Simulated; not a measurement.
# As4Bi2Nd2, r2SCAN: a self-consistent calculation at fixed positions

Program: an electronic-structure code (development build), plane waves with its own PAW datasets. The cell is a known structure type with other elements put in, at an estimated volume. It was generated, and needn't be a real material.

## Input

Lengths are in Å, energies in eV and positions fractional. Keys for the starting density, mixing and convergence are left out.

```yaml
crystal:
  lattice:
    - [4.238917, 4.277916, 0.0]
    - [4.238917, -4.277916, 0.0]
    - [3.701453, 0.0, -5.305905]
  atoms:
    - { symbol: As, position: [0.538, 0.906, 0.726] }
    - { symbol: As, position: [0.094, 0.462, 0.774] }
    - { symbol: As, position: [0.462, 0.094, 0.274] }
    - { symbol: As, position: [0.906, 0.538, 0.226] }
    - { symbol: Bi, position: [0.1447, 0.8553, 0.75] }
    - { symbol: Bi, position: [0.8553, 0.1447, 0.25] }
    - { symbol: Nd, position: [0.6166, 0.3834, 0.75] }
    - { symbol: Nd, position: [0.3834, 0.6166, 0.25] }
kpoints:
  mp_grid: { grid: [4, 4, 4], shift: [0.0, 0.0, 0.0] }
magnetization:
  spin_polarized: false
scf:
  occupations: { method: gaussian, width: 0.0396 }
  lower_state_search: standard
hamiltonian:
  pseudopotentials: { kind: paw }
  xc: r2scan
basis:
  ecutwfc: 500
```

## Result

- Free energy: -58963.0511 eV per cell, -7370.3814 eV per atom (its zero depends on the PAW datasets)
- Energy extrapolated to zero smearing: -58963.0273 eV per cell
- Valence electrons: 118
- k-points at the start of the run: 24
- Spin: not polarised

Electrons near each atom are the smooth valence density's integral over a sphere (radii in Å: As 1.40, Bi 1.40, Nd 1.40). The spheres may overlap, only waves up to 11 Å⁻¹ are summed, and the values aren't ionic charges.

| Atom | Electrons |
|---|---|
| As 1 | 14.61 |
| As 2 | 14.61 |
| As 3 | 14.61 |
| As 4 | 14.61 |
| Bi 5 | 13.31 |
| Bi 6 | 13.31 |
| Nd 7 | 11.56 |
| Nd 8 | 11.56 |

Long-wave Fourier components of the smooth valence density, as its integral over the cell times exp(-iG·r), in electrons:

| h k l | d, Å | Re | Im |
|---|---|---|---|
| 0 1 0 | 5.396 | -4.86 | 0.00 |
| 1 0 0 | 5.396 | -4.86 | 0.00 |
| 0 1 1 | 5.074 | -19.6 | 0.00 |
| 1 0 1 | 5.074 | 19.6 | 0.00 |
| 1 -1 0 | 4.278 | -36.1 | 0.00 |
| 1 1 0 | 3.477 | -8.09 | 0.00 |
| 1 -1 1 | 3.330 | 0.03 | 0.00 |
| 1 -1 -1 | 3.330 | -0.03 | 0.00 |
| 1 1 2 | 3.150 | 2.83 | 0.00 |
| 0 1 -1 | 3.148 | 4.96 | 0.00 |
| 1 0 -1 | 3.148 | -4.96 | 0.00 |
| 0 2 1 | 3.003 | -54.8 | 0.00 |
| 2 0 1 | 3.003 | 54.8 | 0.00 |
| 0 1 2 | 2.957 | 7.30 | 0.00 |

This state isn't known to be the ground state.
